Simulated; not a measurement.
# TiF3, a composed functional: a self-consistent calculation at fixed positions

Program: an electronic-structure code (development build), plane waves with its own PAW datasets. The cell is a known structure type with other elements put in, at an estimated volume. It was generated, and needn't be a real material.

## Input

Lengths are in Å, energies in eV and positions fractional. Keys for the starting density, mixing and convergence are left out.

```yaml
crystal:
  lattice:
    - [3.80842607, 0.0, 0.0]
    - [0.0, 3.80842607, 0.0]
    - [0.0, 0.0, 3.80842607]
  atoms:
    - { symbol: Ti, position: [0.0, 0.0, 0.0], spin: 1.0 }
    - { symbol: F, position: [0.5, 0.0, 0.0] }
    - { symbol: F, position: [0.0, 0.5, 0.0] }
    - { symbol: F, position: [0.0, 0.0, 0.5] }
kpoints:
  mp_grid: { grid: [5, 5, 5], shift: [0, 0, 0] }
magnetization:
  spin_polarized: true
scf:
  occupations: { method: cold, width: 0.057 }
hamiltonian:
  pseudopotentials: { kind: paw }
  xc: { exchange: pbe, correlation: pbe, exx: { coeff: 0.428 } }
basis:
  ecutwfc: 420
```

## Result

- Free energy: -4930.2650 eV per cell, -1232.5662 eV per atom (its zero depends on the PAW datasets)
- Energy extrapolated to zero smearing: -4930.2650 eV per cell
- Valence electrons: 33
- k-points at the start of the run: 10
- Spin: collinear
- Total spin moment of the cell: about 1.0 μB

Electrons near each atom are the smooth valence density's integral over a sphere (radii in Å: Ti 1.40, F 0.96). The spheres may overlap, only waves up to 11 Å⁻¹ are summed, and the values aren't ionic charges. The spin moments are the program's own, from other spheres that don't overlap.

| Atom | Electrons | Spin moment, μB |
|---|---|---|
| Ti 1 | 12.03 | 0.72 |
| F 2 | 6.87 | 0.01 |
| F 3 | 6.88 | 0.03 |
| F 4 | 6.87 | 0.01 |

Long-wave Fourier components of the smooth valence density, as its integral over the cell times exp(-iG·r), in electrons:

| h k l | d, Å | Re | Im |
|---|---|---|---|
| 0 0 1 | 3.808 | 14.4 | 0.00 |
| 0 1 0 | 3.808 | 14.3 | 0.00 |
| 1 0 0 | 3.808 | 14.4 | 0.00 |
| 0 1 1 | 2.693 | 1.33 | 0.00 |
| 0 1 -1 | 2.693 | 1.33 | 0.00 |
| 1 0 1 | 2.693 | 1.25 | 0.00 |
| 1 0 -1 | 2.693 | 1.51 | 0.00 |
| 1 1 0 | 2.693 | 1.33 | 0.00 |
| 1 -1 0 | 2.693 | 1.33 | 0.00 |
| 1 1 1 | 2.199 | -7.97 | 0.00 |
| 1 1 -1 | 2.199 | -7.83 | 0.00 |
| 1 -1 1 | 2.199 | -7.97 | 0.00 |
| 1 -1 -1 | 2.199 | -7.83 | 0.00 |
| 0 0 2 | 1.904 | 16.1 | 0.00 |

This state isn't known to be the ground state.
